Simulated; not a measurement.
# TiO3La, r2SCAN with spin-orbit coupling: a self-consistent calculation at fixed positions

Program: an electronic-structure code (development build), plane waves with its own PAW datasets. The cell is a known structure type with other elements put in, at an estimated volume. It was generated, and needn't be a real material.

## Input

Lengths are in Å, energies in eV and positions fractional. Keys for the starting density, mixing and convergence are left out.

```yaml
crystal:
  lattice:
    - [3.831634, 0.0, 0.0]
    - [0.0, 3.831634, 0.0]
    - [0.0, 0.0, 3.831634]
  atoms:
    - { symbol: Ti, position: [0.5, 0.5, 0.5], spin: 1, spin_axis: [0.0, 0.0, 1.0] }
    - { symbol: O, position: [0.5, 0.5, 0.0] }
    - { symbol: O, position: [0.0, 0.5, 0.5] }
    - { symbol: O, position: [0.5, 0.0, 0.5] }
    - { symbol: La, position: [0.0, 0.0, 0.0] }
kpoints:
  mp_grid: { grid: [5, 5, 5], shift: [0.0, 0.0, 0.0] }
magnetization:
  noncollinear: true
  spin_orbit: true
scf:
  occupations: { method: fermi_dirac }
hamiltonian:
  pseudopotentials: { kind: paw_fr }
  xc: r2scan
basis:
  ecutwfc: 500
```

## Result

- Free energy: -10469.2788 eV per cell, -2093.8558 eV per atom (its zero depends on the PAW datasets)
- Energy extrapolated to zero smearing: -10469.2478 eV per cell
- Valence electrons: 41
- k-points at the start of the run: 18
- Spin: spinor wavefunctions
- Total spin moment of the cell: about (0.0, 0.0, 0.6) μB

Electrons near each atom are the smooth valence density's integral over a sphere (radii in Å: Ti 1.40, O 0.95, La 1.40). The spheres may overlap, only waves up to 11 Å⁻¹ are summed, and the values aren't ionic charges. The spin moments are the program's own, under a smooth weight round each atom that overlaps its neighbours', so an atom can show some of a neighbour's spin and they needn't add up to the total.

| Atom | Electrons | Spin moment (x, y, z), μB |
|---|---|---|
| Ti 1 | 12.64 | 0.00, 0.00, 0.36 |
| O 2 | 5.84 | 0.00, 0.00, 0.06 |
| O 3 | 5.84 | 0.00, 0.00, 0.06 |
| O 4 | 5.84 | 0.00, 0.00, 0.06 |
| La 5 | 8.17 | 0.00, 0.00, 0.06 |

Long-wave Fourier components of the smooth valence density, as its integral over the cell times exp(-iG·r), in electrons:

| h k l | d, Å | Re | Im |
|---|---|---|---|
| 0 0 1 | 3.832 | -8.03 | 0.00 |
| 0 1 0 | 3.832 | -8.03 | 0.00 |
| 1 0 0 | 3.832 | -8.03 | 0.00 |
| 0 1 1 | 2.709 | 5.78 | 0.00 |
| 0 1 -1 | 2.709 | 5.78 | 0.00 |
| 1 0 1 | 2.709 | 5.78 | 0.00 |
| 1 0 -1 | 2.709 | 5.78 | 0.00 |
| 1 1 0 | 2.709 | 5.78 | 0.00 |
| 1 -1 0 | 2.709 | 5.78 | 0.00 |
| 1 1 1 | 2.212 | 7.07 | 0.00 |
| 1 1 -1 | 2.212 | 7.07 | 0.00 |
| 1 -1 1 | 2.212 | 7.07 | 0.00 |
| 1 -1 -1 | 2.212 | 7.07 | 0.00 |
| 0 0 2 | 1.916 | 14.4 | 0.00 |

This state isn't known to be the ground state.
